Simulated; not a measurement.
# Au2Ca2Pb2, HSE06: a self-consistent calculation at fixed positions

Program: an electronic-structure code (development build), plane waves with its own PAW datasets. The cell is a known structure type with other elements put in, then strained and with its atoms displaced. It was generated, and needn't be a real material.

## Input

Lengths are in Å, energies in eV and positions fractional. Keys for the starting density, mixing and convergence are left out.

```yaml
crystal:
  lattice:
    - [4.865375, 0.004499, -0.000881]
    - [-2.428791, 4.282289, 0.028696]
    - [-0.001322, 0.048963, 7.258462]
  atoms:
    - { symbol: Au, position: [0.3016, 0.664293, 0.239218] }
    - { symbol: Au, position: [0.65868, 0.346436, 0.753009] }
    - { symbol: Ca, position: [0.000896, 0.008854, 0.006705] }
    - { symbol: Ca, position: [0.008783, 0.015885, 0.499227] }
    - { symbol: Pb, position: [0.345955, 0.657439, 0.756383] }
    - { symbol: Pb, position: [0.671278, 0.328052, 0.250461] }
kpoints:
  mp_grid: { grid: [3, 3, 2], shift: [0, 0, 0] }
magnetization:
  spin_polarized: false
scf:
  occupations: { method: fermi_dirac }
hamiltonian:
  pseudopotentials: { kind: paw }
  xc: hse06
basis:
  ecutwfc: 420
```

## Result

The hybrid ran on the mesh above. Its free energy and density were then corrected to a 4×4×3 mesh, by adding the change that a PBE run showed between the two meshes.

- Free energy: -53763.1423 eV per cell, -8960.5237 eV per atom (its zero depends on the PAW datasets)
- Valence electrons: 86
- k-points at the start of the run: 10
- Spin: not polarised

Electrons near each atom are the smooth valence density's integral over a sphere (radii in Å: Au 1.40, Ca 1.40, Pb 1.40). The spheres may overlap, only waves up to 11 Å⁻¹ are summed, and the values aren't ionic charges.

| Atom | Electrons |
|---|---|
| Au 1 | 17.89 |
| Au 2 | 17.89 |
| Ca 3 | 8.38 |
| Ca 4 | 8.36 |
| Pb 5 | 12.14 |
| Pb 6 | 12.15 |

Long-wave Fourier components of the smooth valence density, as its integral over the cell times exp(-iG·r), in electrons:

| h k l | d, Å | Re | Im |
|---|---|---|---|
| 0 0 1 | 7.258 | 1.97 | -0.39 |
| 0 1 0 | 4.284 | -12.3 | -1.03 |
| 1 0 0 | 4.234 | -9.10 | -1.48 |
| 1 -1 0 | 4.228 | -10.5 | -0.86 |
| 0 1 1 | 3.711 | 6.70 | -0.59 |
| 0 1 -1 | 3.668 | -8.23 | 2.98 |
| 1 0 1 | 3.667 | -9.70 | -4.87 |
| 1 -1 -1 | 3.664 | -8.00 | -4.08 |
| 1 0 -1 | 3.647 | 8.46 | 3.53 |
| 1 -1 1 | 3.642 | 6.35 | 5.77 |
| 0 0 2 | 3.629 | -32.0 | -1.04 |
| 0 1 2 | 2.788 | 30.4 | -0.97 |
| 1 0 2 | 2.764 | 25.4 | -0.10 |
| 1 -1 -2 | 2.763 | 26.7 | 1.56 |

This state isn't known to be the ground state.
